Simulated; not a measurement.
# O7Sr2Ag3Pr, PBE: a self-consistent calculation at fixed positions

Program: an electronic-structure code (development build), plane waves with its own PAW datasets. The cell is a known structure type with other elements put in, then strained and with its atoms displaced. It was generated, and needn't be a real material.

## Input

Lengths are in Å, energies in eV and positions fractional. Keys for the starting density, mixing and convergence are left out.

```yaml
crystal:
  lattice:
    - [4.042476, 0.081765, 0.031911]
    - [0.08315, 3.967148, 0.092809]
    - [0.096797, 0.276828, 12.186689]
  atoms:
    - { symbol: O, position: [0.999773, 0.005365, 0.159093] }
    - { symbol: O, position: [0.999305, 0.005257, 0.84313] }
    - { symbol: O, position: [0.497215, 0.00359, 0.374853] }
    - { symbol: O, position: [0.499491, 0.000609, 0.624986] }
    - { symbol: Sr, position: [0.501462, 0.498274, 0.189546] }
    - { symbol: Sr, position: [0.49443, 0.506092, 0.811497] }
    - { symbol: Ag, position: [0.012097, 0.992079, 0.000149] }
    - { symbol: O, position: [0.005014, 0.498112, 0.999018] }
    - { symbol: Pr, position: [0.499879, 0.502608, 0.497546] }
    - { symbol: O, position: [0.001133, 0.502747, 0.370635] }
    - { symbol: O, position: [0.999664, 0.493335, 0.624453] }
    - { symbol: Ag, position: [0.992929, 0.996681, 0.350018] }
    - { symbol: Ag, position: [0.996827, 0.999607, 0.649717] }
kpoints:
  mp_grid: { grid: [5, 5, 2], shift: [0.0, 0.5, 0.0] }
magnetization:
  spin_polarized: false
scf:
  occupations: { method: fermi_dirac }
  lower_state_search: "off"
hamiltonian:
  pseudopotentials: { kind: paw }
  xc: pbe
basis:
  ecutwfc: 420
```

## Result

- Free energy: -40767.1138 eV per cell, -3135.9318 eV per atom (its zero depends on the PAW datasets)
- Energy extrapolated to zero smearing: -40766.8643 eV per cell
- Valence electrons: 132
- k-points at the start of the run: 26
- Spin: not polarised

Electrons near each atom are the smooth valence density's integral over a sphere (radii in Å: O 0.95, Sr 1.40, Ag 1.40, Pr 1.40). The spheres may overlap, only waves up to 11 Å⁻¹ are summed, and the values aren't ionic charges.

| Atom | Electrons |
|---|---|
| O 1 | 5.62 |
| O 2 | 5.63 |
| O 3 | 5.67 |
| O 4 | 5.66 |
| Sr 5 | 7.95 |
| Sr 6 | 7.94 |
| Ag 7 | 18.76 |
| O 8 | 5.63 |
| Pr 9 | 10.36 |
| O 10 | 5.69 |
| O 11 | 5.68 |
| Ag 12 | 18.63 |
| Ag 13 | 18.60 |

Long-wave Fourier components of the smooth valence density, as its integral over the cell times exp(-iG·r), in electrons:

| h k l | d, Å | Re | Im |
|---|---|---|---|
| 0 0 1 | 12.176 | -12.7 | -0.39 |
| 0 0 2 | 6.088 | 6.15 | 0.46 |
| 0 0 3 | 4.059 | 33.7 | 0.46 |
| 1 0 0 | 4.040 | 40.2 | -0.61 |
| 0 1 0 | 3.962 | 29.5 | 0.70 |
| 1 0 1 | 3.851 | 11.7 | -1.76 |
| 0 1 1 | 3.819 | 0.81 | 0.54 |
| 1 0 -1 | 3.818 | 10.8 | -1.75 |
| 0 1 -1 | 3.718 | 0.58 | 0.24 |
| 0 1 2 | 3.392 | -2.93 | 0.35 |
| 1 0 2 | 3.389 | 6.80 | -1.55 |
| 1 0 -2 | 3.344 | 6.86 | -1.17 |
| 0 1 -2 | 3.253 | -1.67 | 0.91 |
| 0 0 4 | 3.044 | -21.6 | -0.05 |

This state isn't known to be the ground state.
